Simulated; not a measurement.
# Sb2Rb2Nb2, PBE: a self-consistent calculation at fixed positions

Program: an electronic-structure code (development build), plane waves with its own PAW datasets. The cell is a known structure type with other elements put in, at an estimated volume. It was generated, and needn't be a real material.

## Input

Lengths are in Å, energies in eV and positions fractional. Keys for the starting density, mixing and convergence are left out.

```yaml
crystal:
  lattice:
    - [4.818106, 0.0, 0.0]
    - [0.0, 4.818106, 0.0]
    - [0.0, 0.0, 8.616784]
  atoms:
    - { symbol: Sb, position: [0.0, 0.5, 0.178] }
    - { symbol: Sb, position: [0.5, 0.0, 0.822] }
    - { symbol: Rb, position: [0.0, 0.5, 0.646] }
    - { symbol: Rb, position: [0.5, 0.0, 0.354] }
    - { symbol: Nb, position: [0.0, 0.0, 0.0] }
    - { symbol: Nb, position: [0.5, 0.5, 0.0] }
kpoints:
  mp_grid: { grid: [4, 4, 2], shift: [0.0, 0.0, 0.5] }
magnetization:
  spin_polarized: false
scf:
  occupations: { method: gaussian, width: 0.2456 }
  lower_state_search: "off"
hamiltonian:
  pseudopotentials: { kind: paw }
  xc: pbe
basis:
  ecutwfc: 420
```

## Result

- Free energy: -28608.2548 eV per cell, -4768.0425 eV per atom (its zero depends on the PAW datasets)
- Energy extrapolated to zero smearing: -28608.1542 eV per cell
- Valence electrons: 74
- k-points at the start of the run: 6
- Spin: not polarised

Electrons near each atom are the smooth valence density's integral over a sphere (radii in Å: Sb 1.40, Rb 1.40, Nb 1.40). The spheres may overlap, only waves up to 11 Å⁻¹ are summed, and the values aren't ionic charges.

| Atom | Electrons |
|---|---|
| Sb 1 | 13.28 |
| Sb 2 | 13.28 |
| Rb 3 | 7.47 |
| Rb 4 | 7.47 |
| Nb 5 | 11.15 |
| Nb 6 | 11.15 |

Long-wave Fourier components of the smooth valence density, as its integral over the cell times exp(-iG·r), in electrons:

| h k l | d, Å | Re | Im |
|---|---|---|---|
| 0 0 1 | 8.617 | 26.4 | 0.00 |
| 0 0 2 | 4.308 | 1.06 | 0.00 |
| 0 1 1 | 4.205 | 0.00 | 11.0 |
| 0 1 -1 | 4.205 | 0.00 | -11.0 |
| 1 0 1 | 4.205 | 0.00 | -11.0 |
| 1 0 -1 | 4.205 | 0.00 | 11.0 |
| 1 1 0 | 3.407 | -14.1 | 0.00 |
| 1 -1 0 | 3.407 | -14.1 | 0.00 |
| 0 1 2 | 3.212 | 0.00 | 23.4 |
| 0 1 -2 | 3.212 | 0.00 | -23.4 |
| 1 0 2 | 3.212 | 0.00 | -23.4 |
| 1 0 -2 | 3.212 | 0.00 | 23.4 |
| 1 1 1 | 3.168 | 11.7 | 0.00 |
| 1 1 -1 | 3.168 | 11.7 | 0.00 |

This state isn't known to be the ground state.
